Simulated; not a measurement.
# Cd5Se8Tl, a composed functional: a self-consistent calculation at fixed positions

Program: an electronic-structure code (development build), plane waves with its own PAW datasets. The cell is a known structure type with other elements put in, at an estimated volume. It was generated, and needn't be a real material.

## Input

Lengths are in Å, energies in eV and positions fractional. Keys for the starting density, mixing and convergence are left out.

```yaml
crystal:
  lattice:
    - [0.0, 3.619937, 0.0]
    - [9.585688, -1.809968, 0.0]
    - [2.254626, 0.0, -9.022684]
  atoms:
    - { symbol: Cd, position: [0.5, 0.0, 0.5] }
    - { symbol: Se, position: [0.2583, 0.5166, 0.6582] }
    - { symbol: Se, position: [0.7417, 0.4834, 0.3418] }
    - { symbol: Se, position: [0.5849, 0.1698, 0.6849] }
    - { symbol: Se, position: [0.4151, 0.8302, 0.3151] }
    - { symbol: Cd, position: [0.149, 0.298, 0.5045] }
    - { symbol: Cd, position: [0.851, 0.702, 0.4955] }
    - { symbol: Tl, position: [0.0, 0.0, 0.0] }
    - { symbol: Se, position: [0.6595, 0.319, 0.9979] }
    - { symbol: Se, position: [0.3405, 0.681, 0.0021] }
    - { symbol: Cd, position: [0.79, 0.58, 0.8521] }
    - { symbol: Cd, position: [0.21, 0.42, 0.1479] }
    - { symbol: Se, position: [0.9278, 0.8556, 0.6822] }
    - { symbol: Se, position: [0.0722, 0.1444, 0.3178] }
kpoints:
  mp_grid: { grid: [5, 2, 2], shift: [0.5, 0.5, 0.0] }
magnetization:
  spin_polarized: false
scf:
  occupations: { method: cold, width: 0.0351 }
  lower_state_search: "off"
hamiltonian:
  pseudopotentials: { kind: paw }
  xc: { exchange: r2scan, correlation: pbe }
basis:
  ecutwfc: 500
```

## Result

- Free energy: -96619.0741 eV per cell, -6901.3624 eV per atom (its zero depends on the PAW datasets)
- Energy extrapolated to zero smearing: -96619.0736 eV per cell
- Valence electrons: 241
- k-points at the start of the run: 10
- Spin: not polarised

Electrons near each atom are the smooth valence density's integral over a sphere (radii in Å: Cd 1.40, Se 1.40, Tl 1.40). The spheres may overlap, only waves up to 11 Å⁻¹ are summed, and the values aren't ionic charges.

| Atom | Electrons |
|---|---|
| Cd 1 | 18.95 |
| Se 2 | 15.08 |
| Se 3 | 15.08 |
| Se 4 | 15.06 |
| Se 5 | 15.06 |
| Cd 6 | 18.91 |
| Cd 7 | 18.91 |
| Tl 8 | 11.09 |
| Se 9 | 15.07 |
| Se 10 | 15.07 |
| Cd 11 | 18.88 |
| Cd 12 | 18.88 |
| Se 13 | 15.11 |
| Se 14 | 15.11 |

Long-wave Fourier components of the smooth valence density, as its integral over the cell times exp(-iG·r), in electrons:

| h k l | d, Å | Re | Im |
|---|---|---|---|
| 0 1 0 | 9.300 | -23.3 | 0.00 |
| 0 0 1 | 9.023 | -33.1 | 0.00 |
| 0 1 1 | 7.439 | -38.0 | 0.00 |
| 0 1 -1 | 5.810 | -12.0 | 0.00 |
| 0 2 0 | 4.650 | 4.67 | 0.00 |
| 0 2 1 | 4.614 | 30.9 | 0.00 |
| 0 0 2 | 4.511 | 29.5 | 0.00 |
| 0 1 2 | 4.511 | -10.7 | 0.00 |
| 0 2 -1 | 3.777 | -14.8 | 0.00 |
| 0 1 -2 | 3.720 | 17.4 | 0.00 |
| 0 2 2 | 3.720 | 4.27 | 0.00 |
| 1 -1 0 | 3.553 | 4.89 | 0.00 |
| 1 0 0 | 3.553 | 4.89 | 0.00 |
| 1 0 1 | 3.360 | -25.8 | 0.00 |

This state isn't known to be the ground state.
